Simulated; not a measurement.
# Ge2TmRh2, PBE: a self-consistent calculation at fixed positions

Program: an electronic-structure code (development build), plane waves with its own PAW datasets. The cell is a known structure type with other elements put in, then strained and with its atoms displaced. It was generated, and needn't be a real material.

## Input

Lengths are in Å, energies in eV and positions fractional. Keys for the starting density, mixing and convergence are left out.

```yaml
crystal:
  lattice:
    - [0.012693, 4.072217, -0.035969]
    - [4.17006, 0.012693, -0.016055]
    - [2.111267, 2.087018, -4.920277]
  atoms:
    - { symbol: Ge, position: [0.38151, 0.35767, 0.257316] }
    - { symbol: Ge, position: [0.588967, 0.631129, 0.75795] }
    - { symbol: Tm, position: [0.978811, 0.983114, 0.007898] }
    - { symbol: Rh, position: [0.66579, 0.184969, 0.540641] }
    - { symbol: Rh, position: [0.240321, 0.733057, 0.485767] }
kpoints:
  mp_grid: { grid: [5, 5, 4], shift: [0.0, 0.5, 0.0] }
magnetization:
  spin_polarized: false
scf:
  occupations: { method: fermi_dirac }
  lower_state_search: "off"
hamiltonian:
  pseudopotentials: { kind: paw }
  xc: pbe
basis:
  ecutwfc: 420
```

## Result

- Free energy: -34310.0089 eV per cell, -6862.0018 eV per atom (its zero depends on the PAW datasets)
- Energy extrapolated to zero smearing: -34309.8097 eV per cell
- Valence electrons: 85
- k-points at the start of the run: 51
- Spin: not polarised

Electrons near each atom are the smooth valence density's integral over a sphere (radii in Å: Ge 1.40, Tm 1.40, Rh 1.40). The spheres may overlap, only waves up to 11 Å⁻¹ are summed, and the values aren't ionic charges.

| Atom | Electrons |
|---|---|
| Ge 1 | 13.65 |
| Ge 2 | 13.77 |
| Tm 3 | 20.94 |
| Rh 4 | 16.78 |
| Rh 5 | 16.60 |

Long-wave Fourier components of the smooth valence density, as its integral over the cell times exp(-iG·r), in electrons:

| h k l | d, Å | Re | Im |
|---|---|---|---|
| 0 0 1 | 4.894 | -8.34 | 1.35 |
| 0 1 1 | 3.847 | 1.77 | 1.32 |
| 0 1 0 | 3.825 | 7.20 | 2.36 |
| 1 0 1 | 3.783 | 5.98 | 1.21 |
| 1 0 0 | 3.736 | -5.27 | -0.96 |
| 1 1 1 | 2.922 | 15.9 | -4.90 |
| 1 -1 0 | 2.904 | 13.2 | 0.72 |
| 0 1 2 | 2.579 | 22.2 | -0.94 |
| 1 0 2 | 2.568 | 30.2 | 0.71 |
| 0 1 -1 | 2.560 | 21.7 | 1.34 |
| 1 1 2 | 2.529 | 29.8 | 8.84 |
| 1 0 -1 | 2.524 | 30.9 | 6.68 |
| 1 -1 1 | 2.506 | 28.4 | -1.19 |
| 1 -1 -1 | 2.490 | 34.6 | 3.51 |

This state isn't known to be the ground state.
